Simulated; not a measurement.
# Se4Sn, PBE: a self-consistent calculation at fixed positions

Program: an electronic-structure code (development build), plane waves with its own PAW datasets. The system is an isolated atom, molecule or cluster in a periodic box.

## Input

Lengths are in Å, energies in eV and positions fractional. Keys for the starting density, mixing and convergence are left out.

```yaml
crystal:
  lattice:
    - [12.886179, 0.0, 0.0]
    - [0.0, 13.641216, 0.0]
    - [0.0, 0.0, 12.985012]
  atoms:
    - { symbol: Se, position: [0.459789382, 0.429839537, 0.356601745], spin: 0.4 }
    - { symbol: Se, position: [0.352193523, 0.655742134, 0.459559018], spin: 0.4 }
    - { symbol: Sn, position: [0.545359555, 0.538042384, 0.499918496], spin: 0.4 }
    - { symbol: Se, position: [0.422952149, 0.465336552, 0.643398255], spin: 0.4 }
    - { symbol: Se, position: [0.647806477, 0.344257866, 0.540132397], spin: 0.4 }
kpoints:
  mp_grid: { grid: [1, 1, 1], shift: [0.0, 0.0, 0.0] }
magnetization:
  spin_polarized: true
scf:
  occupations: { method: fermi_dirac }
hamiltonian:
  pseudopotentials: { kind: paw }
  xc: pbe
basis:
  ecutwfc: 420
```

## Result

- Free energy: -27895.3284 eV per cell, -5579.0657 eV per atom (its zero depends on the PAW datasets)
- Energy extrapolated to zero smearing: -27895.2517 eV per cell
- Valence electrons: 78
- k-points at the start of the run: 1
- Spin: collinear
- Total spin moment of the cell: about 5.9 μB

Electrons near each atom are the smooth valence density's integral over a sphere (radii in Å: Se 1.40, Sn 1.40). The spheres may overlap, only waves up to 11 Å⁻¹ are summed, and the values aren't ionic charges. The spin moments are the program's own, from other spheres that don't overlap.

| Atom | Electrons | Spin moment, μB |
|---|---|---|
| Se 1 | 14.68 | 0.76 |
| Se 2 | 14.54 | 1.21 |
| Sn 3 | 12.10 | 0.07 |
| Se 4 | 14.67 | 0.77 |
| Se 5 | 14.54 | 1.20 |

Long-wave Fourier components of the smooth valence density, as its integral over the cell times exp(-iG·r), in electrons:

| h k l | d, Å | Re | Im |
|---|---|---|---|
| 0 1 0 | 13.641 | -60.0 | -6.94 |
| 0 0 1 | 12.985 | -63.0 | -0.04 |
| 1 0 0 | 12.886 | -60.5 | -7.47 |
| 0 1 1 | 9.405 | 50.7 | 2.24 |
| 0 1 -1 | 9.405 | 43.1 | 3.92 |
| 1 1 0 | 9.367 | 65.1 | 13.2 |
| 1 -1 0 | 9.367 | 32.6 | 0.57 |
| 1 0 1 | 9.147 | 44.0 | 4.19 |
| 1 0 -1 | 9.147 | 51.1 | 2.17 |
| 1 1 1 | 7.597 | -54.2 | -5.80 |
| 1 1 -1 | 7.597 | -53.3 | -5.61 |
| 1 -1 1 | 7.597 | -19.2 | -0.33 |
| 1 -1 -1 | 7.597 | -22.8 | 0.08 |
| 0 2 0 | 6.821 | 22.4 | 11.9 |

This state isn't known to be the ground state.
